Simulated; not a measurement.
# Ga4Ti2Er, PBE: a self-consistent calculation at fixed positions

Program: an electronic-structure code (development build), plane waves with its own PAW datasets. The cell matches entry 1524446 of the Crystallography Open Database, at 1.018 times its volume per atom.

## Input

Lengths are in Å, energies in eV and positions fractional. Keys for the starting density, mixing and convergence are left out.

```yaml
crystal:
  lattice:
    - [0.0, 0.0, 5.502215]
    - [3.372747, -3.372747, 2.751107]
    - [3.372747, 3.372747, -2.751107]
  atoms:
    - { symbol: Ga, position: [0.3, 0.0, 0.6] }
    - { symbol: Ga, position: [0.3, 0.4, 0.0] }
    - { symbol: Ga, position: [0.7, 1.0, 0.4] }
    - { symbol: Ga, position: [0.7, 0.6, 0.0] }
    - { symbol: Ti, position: [0.75, 0.5, 0.5] }
    - { symbol: Ti, position: [0.25, 0.5, 0.5] }
    - { symbol: Er, position: [0.0, 0.0, 0.0] }
kpoints:
  mp_grid: { grid: [4, 4, 4], shift: [0.0, 0.0, 0.0] }
magnetization:
  spin_polarized: false
scf:
  occupations: { method: fermi_dirac }
  lower_state_search: "off"
hamiltonian:
  pseudopotentials: { kind: paw }
  xc: pbe
basis:
  ecutwfc: 420
```

## Result

- Free energy: -32221.0302 eV per cell, -4603.0043 eV per atom (its zero depends on the PAW datasets)
- Energy extrapolated to zero smearing: -32220.6749 eV per cell
- Valence electrons: 98
- k-points at the start of the run: 13
- Spin: not polarised

Electrons near each atom are the smooth valence density's integral over a sphere (radii in Å: Ga 1.40, Ti 1.40, Er 1.40). The spheres may overlap, only waves up to 11 Å⁻¹ are summed, and the values aren't ionic charges.

| Atom | Electrons |
|---|---|
| Ga 1 | 12.20 |
| Ga 2 | 12.20 |
| Ga 3 | 12.20 |
| Ga 4 | 12.20 |
| Ti 5 | 10.88 |
| Ti 6 | 10.88 |
| Er 7 | 19.96 |

Long-wave Fourier components of the smooth valence density, as its integral over the cell times exp(-iG·r), in electrons:

| h k l | d, Å | Re | Im |
|---|---|---|---|
| 0 0 1 | 4.770 | 3.09 | 0.00 |
| 0 1 0 | 4.770 | 3.09 | 0.00 |
| 1 0 0 | 4.264 | 4.34 | 0.00 |
| 1 0 -1 | 4.264 | 4.34 | 0.00 |
| 1 1 0 | 4.264 | 4.34 | 0.00 |
| 1 1 -1 | 4.264 | 4.34 | 0.00 |
| 0 1 1 | 3.373 | 0.22 | 0.00 |
| 0 1 -1 | 3.373 | 0.22 | 0.00 |
| 2 1 -1 | 2.751 | 35.1 | 0.00 |
| 1 0 1 | 2.645 | 21.7 | 0.00 |
| 1 1 1 | 2.645 | 21.7 | 0.00 |
| 1 2 0 | 2.645 | 21.7 | 0.00 |
| 1 2 -1 | 2.645 | 21.7 | 0.00 |
| 1 -1 0 | 2.645 | 21.7 | 0.00 |

This state isn't known to be the ground state.
